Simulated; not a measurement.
# LaPb3, r2SCAN: a self-consistent calculation at fixed positions

Program: an electronic-structure code (development build), plane waves with its own PAW datasets. The cell is a known structure type with other elements put in, at an estimated volume. It was generated, and needn't be a real material.

## Input

Lengths are in Å, energies in eV and positions fractional. Keys for the starting density, mixing and convergence are left out.

```yaml
crystal:
  lattice:
    - [4.905184, 0.0, 0.0]
    - [0.0, 4.905184, 0.0]
    - [0.0, 0.0, 4.905184]
  atoms:
    - { symbol: La, position: [0.0, 0.0, 0.0] }
    - { symbol: Pb, position: [0.0, 0.5, 0.5] }
    - { symbol: Pb, position: [0.5, 0.0, 0.5] }
    - { symbol: Pb, position: [0.5, 0.5, 0.0] }
kpoints:
  mp_grid: { grid: [4, 4, 4], shift: [0.0, 0.0, 0.0] }
magnetization:
  spin_polarized: false
scf:
  occupations: { method: fermi_dirac, width: 0.0411 }
  lower_state_search: "off"
hamiltonian:
  pseudopotentials: { kind: paw }
  xc: r2scan
basis:
  ecutwfc: 500
```

## Result

- Free energy: -42029.3016 eV per cell, -10507.3254 eV per atom (its zero depends on the PAW datasets)
- Energy extrapolated to zero smearing: -42029.2901 eV per cell
- Valence electrons: 53
- k-points at the start of the run: 10
- Spin: not polarised

Electrons near each atom are the smooth valence density's integral over a sphere (radii in Å: La 1.40, Pb 1.40). The spheres may overlap, only waves up to 11 Å⁻¹ are summed, and the values aren't ionic charges.

| Atom | Electrons |
|---|---|
| La 1 | 8.19 |
| Pb 2 | 12.07 |
| Pb 3 | 12.07 |
| Pb 4 | 12.07 |

Long-wave Fourier components of the smooth valence density, as its integral over the cell times exp(-iG·r), in electrons:

| h k l | d, Å | Re | Im |
|---|---|---|---|
| 0 0 1 | 4.905 | -3.63 | 0.00 |
| 0 1 0 | 4.905 | -3.63 | 0.00 |
| 1 0 0 | 4.905 | -3.63 | 0.00 |
| 0 1 1 | 3.469 | -3.75 | 0.00 |
| 0 1 -1 | 3.469 | -3.75 | 0.00 |
| 1 0 1 | 3.469 | -3.75 | 0.00 |
| 1 0 -1 | 3.469 | -3.75 | 0.00 |
| 1 1 0 | 3.469 | -3.75 | 0.00 |
| 1 -1 0 | 3.469 | -3.75 | 0.00 |
| 1 1 1 | 2.832 | 24.6 | 0.00 |
| 1 1 -1 | 2.832 | 24.6 | 0.00 |
| 1 -1 1 | 2.832 | 24.6 | 0.00 |
| 1 -1 -1 | 2.832 | 24.6 | 0.00 |
| 0 0 2 | 2.453 | 20.2 | 0.00 |

This state isn't known to be the ground state.
